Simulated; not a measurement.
# Th, r2SCAN: a self-consistent calculation at fixed positions

Program: an electronic-structure code (development build), plane waves with its own PAW datasets. The system is an isolated atom, molecule or cluster in a periodic box.

## Input

Lengths are in Å, energies in eV and positions fractional. Keys for the starting density, mixing and convergence are left out.

```yaml
crystal:
  lattice:
    - [9.368597, 0.0, 0.0]
    - [0.0, 10.840228, 0.0]
    - [0.0, 0.0, 9.634767]
  atoms:
    - { symbol: Th, position: [0.608176, 0.175202, 0.506381] }
kpoints:
  mp_grid: { grid: [1, 1, 1], shift: [0.0, 0.0, 0.0] }
magnetization:
  spin_polarized: false
scf:
  occupations: { method: fermi_dirac }
  lower_state_search: "off"
hamiltonian:
  pseudopotentials: { kind: paw }
  xc: r2scan
basis:
  ecutwfc: 500
```

## Result

- Free energy: -13237.6545 eV per cell, -13237.6545 eV per atom (its zero depends on the PAW datasets)
- Energy extrapolated to zero smearing: -13237.4269 eV per cell
- Valence electrons: 12
- k-points at the start of the run: 1
- Spin: not polarised

Electrons near each atom are the smooth valence density's integral over a sphere (radii in Å: Th 1.40). The spheres may overlap, only waves up to 11 Å⁻¹ are summed, and the values aren't ionic charges.

| Atom | Electrons |
|---|---|
| Th 1 | 8.35 |

Long-wave Fourier components of the smooth valence density, as its integral over the cell times exp(-iG·r), in electrons:

| h k l | d, Å | Re | Im |
|---|---|---|---|
| 0 1 0 | 10.840 | 4.85 | -9.55 |
| 0 0 1 | 9.635 | -10.4 | 0.42 |
| 1 0 0 | 9.369 | -8.01 | 6.47 |
| 0 1 1 | 7.201 | -3.89 | 8.49 |
| 0 1 -1 | 7.201 | -4.56 | 8.15 |
| 1 1 0 | 7.088 | 1.93 | 9.05 |
| 1 -1 0 | 7.088 | -8.45 | -3.78 |
| 1 0 1 | 6.717 | 6.77 | -5.93 |
| 1 0 -1 | 6.717 | 7.22 | -5.37 |
| 1 1 1 | 5.710 | -2.01 | -7.89 |
| 1 1 -1 | 5.710 | -1.37 | -8.02 |
| 1 -1 1 | 5.710 | 7.56 | 3.03 |
| 1 -1 -1 | 5.710 | 7.29 | 3.62 |
| 0 2 0 | 5.420 | -4.70 | -6.44 |

This state isn't known to be the ground state.
